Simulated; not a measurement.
# Na4C2O6, PBE: a self-consistent calculation at fixed positions

Program: an electronic-structure code (development build), plane waves with its own PAW datasets. The cell is strained, with displaced atoms. It was generated, and needn't be a real material.

## Input

Lengths are in Å, energies in eV and positions fractional. Keys for the starting density, mixing and convergence are left out.

```yaml
crystal:
  lattice:
    - [4.456039, 2.556019, -0.010948]
    - [4.465668, -2.572379, -0.030692]
    - [1.264076, -0.02439, -5.867357]
  atoms:
    - { symbol: Na, position: [0.998787, 0.001554, 0.995719] }
    - { symbol: Na, position: [0.003022, 0.99965, 0.496512] }
    - { symbol: Na, position: [0.679783, 0.665699, 0.245697] }
    - { symbol: Na, position: [0.323871, 0.33178, 0.74569] }
    - { symbol: C, position: [0.66564, 0.665992, 0.756281] }
    - { symbol: C, position: [0.3347, 0.338525, 0.246977] }
    - { symbol: O, position: [0.39752, 0.808102, 0.706323] }
    - { symbol: O, position: [0.200738, 0.601604, 0.286663] }
    - { symbol: O, position: [0.602667, 0.196176, 0.290712] }
    - { symbol: O, position: [0.81756, 0.393583, 0.715674] }
    - { symbol: O, position: [0.794339, 0.792943, 0.822866] }
    - { symbol: O, position: [0.212586, 0.195591, 0.175598] }
kpoints:
  mp_grid: { grid: [4, 4, 3], shift: [0.0, 0.5, 0.5] }
magnetization:
  spin_polarized: false
scf:
  occupations: { method: fermi_dirac }
  lower_state_search: "off"
hamiltonian:
  pseudopotentials: { kind: paw }
  xc: pbe
basis:
  ecutwfc: 420
```

## Result

- Free energy: -9857.4436 eV per cell, -821.4536 eV per atom (its zero depends on the PAW datasets)
- Energy extrapolated to zero smearing: -9857.4436 eV per cell
- Valence electrons: 80
- k-points at the start of the run: 24
- Spin: not polarised

Electrons near each atom are the smooth valence density's integral over a sphere (radii in Å: Na 1.40, C 1.06, O 0.95). The spheres may overlap, only waves up to 11 Å⁻¹ are summed, and the values aren't ionic charges.

| Atom | Electrons |
|---|---|
| Na 1 | 8.51 |
| Na 2 | 8.52 |
| Na 3 | 8.26 |
| Na 4 | 8.26 |
| C 5 | 6.22 |
| C 6 | 6.26 |
| O 7 | 6.03 |
| O 8 | 6.08 |
| O 9 | 6.05 |
| O 10 | 6.02 |
| O 11 | 5.97 |
| O 12 | 5.89 |

Long-wave Fourier components of the smooth valence density, as its integral over the cell times exp(-iG·r), in electrons:

| h k l | d, Å | Re | Im |
|---|---|---|---|
| 0 0 1 | 5.861 | -0.23 | 0.05 |
| 0 1 0 | 4.423 | 3.27 | -0.17 |
| 1 0 0 | 4.416 | 3.82 | -0.27 |
| 1 1 0 | 4.356 | 1.08 | -0.39 |
| 1 1 1 | 3.924 | 1.14 | -0.90 |
| 0 1 1 | 3.745 | -1.30 | 0.28 |
| 1 0 1 | 3.715 | -0.84 | 1.33 |
| 1 0 -1 | 3.365 | 5.22 | 0.04 |
| 0 1 -1 | 3.349 | 5.08 | 0.13 |
| 1 1 -1 | 3.184 | -10.5 | 0.30 |
| 0 0 2 | 2.931 | -25.1 | -0.05 |
| 1 1 2 | 2.717 | 10.6 | 1.10 |
| 0 1 2 | 2.585 | 17.7 | 0.56 |
| 1 0 2 | 2.566 | 15.7 | 0.84 |

This state isn't known to be the ground state.
